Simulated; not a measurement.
# S2TbRb, r2SCAN: a self-consistent calculation at fixed positions

Program: an electronic-structure code (development build), plane waves with its own PAW datasets. The cell is a known structure type with other elements put in, then strained and with its atoms displaced. It was generated, and needn't be a real material.

## Input

Lengths are in Å, energies in eV and positions fractional. Keys for the starting density, mixing and convergence are left out.

```yaml
crystal:
  lattice:
    - [2.020357, 3.507166, -0.002348]
    - [-2.028224, 3.511708, -0.002907]
    - [0.003665, -2.345289, 7.557388]
  atoms:
    - { symbol: S, position: [0.245232, 0.198719, 0.686871] }
    - { symbol: S, position: [0.738543, 0.787733, 0.247047] }
    - { symbol: Tb, position: [0.544, 0.489216, 0.537423] }
    - { symbol: Rb, position: [0.981939, 0.992774, 0.013642] }
kpoints:
  mp_grid: { grid: [5, 5, 3], shift: [0.0, 0.5, 0.5] }
magnetization:
  spin_polarized: false
scf:
  occupations: { method: fermi_dirac }
  lower_state_search: standard
hamiltonian:
  pseudopotentials: { kind: paw }
  xc: r2scan
basis:
  ecutwfc: 500
```

## Result

- Free energy: -15047.6323 eV per cell, -3761.9081 eV per atom (its zero depends on the PAW datasets)
- Energy extrapolated to zero smearing: -15047.6001 eV per cell
- Valence electrons: 40
- k-points at the start of the run: 38
- Spin: not polarised

Electrons near each atom are the smooth valence density's integral over a sphere (radii in Å: S 1.32, Tb 1.40, Rb 1.40). The spheres may overlap, only waves up to 11 Å⁻¹ are summed, and the values aren't ionic charges.

| Atom | Electrons |
|---|---|
| S 1 | 5.54 |
| S 2 | 5.27 |
| Tb 3 | 16.75 |
| Rb 4 | 7.56 |

Long-wave Fourier components of the smooth valence density, as its integral over the cell times exp(-iG·r), in electrons:

| h k l | d, Å | Re | Im |
|---|---|---|---|
| 0 0 1 | 7.556 | -10.9 | 2.77 |
| 0 0 2 | 3.778 | 10.9 | -9.76 |
| 1 1 -1 | 3.469 | -8.40 | 0.94 |
| 0 1 0 | 3.469 | -5.87 | -0.59 |
| 1 0 0 | 3.462 | -7.46 | 3.99 |
| 0 1 -1 | 3.354 | 10.3 | 5.39 |
| 1 1 0 | 3.351 | 10.7 | -2.43 |
| 1 0 -1 | 3.348 | 10.9 | 1.40 |
| 1 1 -2 | 2.986 | 20.1 | 2.57 |
| 0 1 1 | 2.983 | 20.1 | -0.83 |
| 1 0 1 | 2.979 | 19.3 | -4.09 |
| 0 1 -2 | 2.777 | -5.17 | -4.97 |
| 1 1 1 | 2.773 | -4.13 | 5.56 |
| 1 0 -2 | 2.773 | -5.34 | -1.70 |

This state isn't known to be the ground state.
